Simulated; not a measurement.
# Cu2O4Cs2, a composed functional: a self-consistent calculation at fixed positions

Program: an electronic-structure code (development build), plane waves with its own PAW datasets. The cell matches entry 1527507 of the Crystallography Open Database, at 0.987 times its volume per atom.

## Input

Lengths are in Å, energies in eV and positions fractional. Keys for the starting density, mixing and convergence are left out.

```yaml
crystal:
  lattice:
    - [2.598599, 6.06837584, 0.0]
    - [2.598599, -6.06837584, 0.0]
    - [0.0, 0.0, -5.40628069]
  atoms:
    - { symbol: Cu, position: [0.0, 0.0, 0.75] }
    - { symbol: Cu, position: [0.0, 0.0, 0.25] }
    - { symbol: O, position: [0.103, 0.897, 0.0] }
    - { symbol: O, position: [0.897, 0.103, 0.5] }
    - { symbol: O, position: [0.897, 0.103, 0.0] }
    - { symbol: O, position: [0.103, 0.897, 0.5] }
    - { symbol: Cs, position: [0.319, 0.681, 0.75] }
    - { symbol: Cs, position: [0.681, 0.319, 0.25] }
kpoints:
  mp_grid: { grid: [4, 4, 4], shift: [0.0, 0.0, 0.0] }
magnetization:
  spin_polarized: false
scf:
  occupations: { method: methfessel_paxton, width: 0.0666 }
  lower_state_search: "off"
hamiltonian:
  pseudopotentials: { kind: paw }
  xc: { exchange: r2scan, correlation: pbe }
basis:
  ecutwfc: 500
```

## Result

- Free energy: -26905.2252 eV per cell, -3363.1531 eV per atom (its zero depends on the PAW datasets)
- Energy extrapolated to zero smearing: -26905.2252 eV per cell
- Valence electrons: 80
- k-points at the start of the run: 21
- Spin: not polarised

Electrons near each atom are the smooth valence density's integral over a sphere (radii in Å: Cu 1.40, O 0.95, Cs 1.40). The spheres may overlap, only waves up to 11 Å⁻¹ are summed, and the values aren't ionic charges.

| Atom | Electrons |
|---|---|
| Cu 1 | 19.81 |
| Cu 2 | 19.81 |
| O 3 | 5.66 |
| O 4 | 5.66 |
| O 5 | 5.66 |
| O 6 | 5.66 |
| Cs 7 | 6.70 |
| Cs 8 | 6.70 |

Long-wave Fourier components of the smooth valence density, as its integral over the cell times exp(-iG·r), in electrons:

| h k l | d, Å | Re | Im |
|---|---|---|---|
| 1 -1 0 | 6.068 | 32.6 | 0.00 |
| 1 0 0 | 4.778 | 46.3 | 0.00 |
| 0 1 0 | 4.778 | 46.3 | 0.00 |
| 1 -1 1 | 4.037 | -7.31 | 0.00 |
| 1 -1 -1 | 4.037 | 7.31 | 0.00 |
| 0 1 1 | 3.580 | -7.43 | 0.00 |
| 0 1 -1 | 3.580 | 7.43 | 0.00 |
| 1 0 1 | 3.580 | 7.43 | 0.00 |
| 1 0 -1 | 3.580 | -7.43 | 0.00 |
| 2 -1 0 | 3.192 | 29.1 | 0.00 |
| 1 -2 0 | 3.192 | 29.1 | 0.00 |
| 2 -2 0 | 3.034 | 12.1 | 0.00 |
| 1 -2 1 | 2.749 | -1.29 | 0.00 |
| 1 -2 -1 | 2.749 | 1.29 | 0.00 |

This state isn't known to be the ground state.
